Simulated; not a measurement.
# CoCl2, a composed functional: a self-consistent calculation at fixed positions

Program: an electronic-structure code (development build), plane waves with its own PAW datasets. The cell is a slab in vacuum. It was generated, and needn't be a real material.

## Input

Lengths are in Å, energies in eV and positions fractional. Keys for the starting density, mixing and convergence are left out.

```yaml
crystal:
  lattice:
    - [5.892932, 0.0, 0.0]
    - [0.208485, -3.531448, 0.0]
    - [0.0, 0.0, 18.52177114]
  atoms:
    - { symbol: Co, position: [0.135445, 0.596539, 0.54108061] }
    - { symbol: Cl, position: [0.789363, 0.622704, 0.46238446] }
    - { symbol: Cl, position: [0.282474, 0.12834, 0.4589194] }
kpoints:
  mp_grid: { grid: [3, 5, 1], shift: [0.5, 0.5, 0.0] }
magnetization:
  spin_polarized: false
scf:
  occupations: { method: fermi_dirac, width: 0.0353 }
  lower_state_search: "off"
hamiltonian:
  pseudopotentials: { kind: paw }
  xc: { exchange: r2scan, correlation: pbe }
efield:
  axis: 3
  dipole_correction: true
basis:
  ecutwfc: 500
```

## Result

- Free energy: -7295.7210 eV per cell, -2431.9070 eV per atom (its zero depends on the PAW datasets)
- Energy extrapolated to zero smearing: -7295.7088 eV per cell
- Valence electrons: 31
- k-points at the start of the run: 8
- Spin: not polarised

Electrons near each atom are the smooth valence density's integral over a sphere (radii in Å: Co 1.39, Cl 1.28). The spheres may overlap, only waves up to 11 Å⁻¹ are summed, and the values aren't ionic charges.

| Atom | Electrons |
|---|---|
| Co 1 | 15.86 |
| Cl 2 | 6.07 |
| Cl 3 | 6.10 |

Long-wave Fourier components of the smooth valence density, as its integral over the cell times exp(-iG·r), in electrons:

| h k l | d, Å | Re | Im |
|---|---|---|---|
| 0 0 1 | 18.522 | -29.6 | 0.79 |
| 0 0 2 | 9.261 | 25.8 | -1.68 |
| 0 0 3 | 6.174 | -20.1 | 2.70 |
| 1 0 0 | 5.883 | 10.4 | -11.4 |
| 1 0 1 | 5.607 | -7.22 | 13.3 |
| 1 0 -1 | 5.607 | -12.8 | 8.43 |
| 1 0 2 | 4.966 | 3.52 | -14.2 |
| 1 0 -2 | 4.966 | 14.0 | -4.87 |
| 0 0 4 | 4.630 | 13.6 | -3.80 |
| 1 0 3 | 4.259 | 0.27 | 13.8 |
| 1 0 -3 | 4.259 | -14.1 | 1.09 |
| 0 0 5 | 3.704 | -7.04 | 4.84 |
| 1 0 4 | 3.639 | -3.76 | -12.4 |
| 1 0 -4 | 3.639 | 13.2 | 2.49 |

This state isn't known to be the ground state.
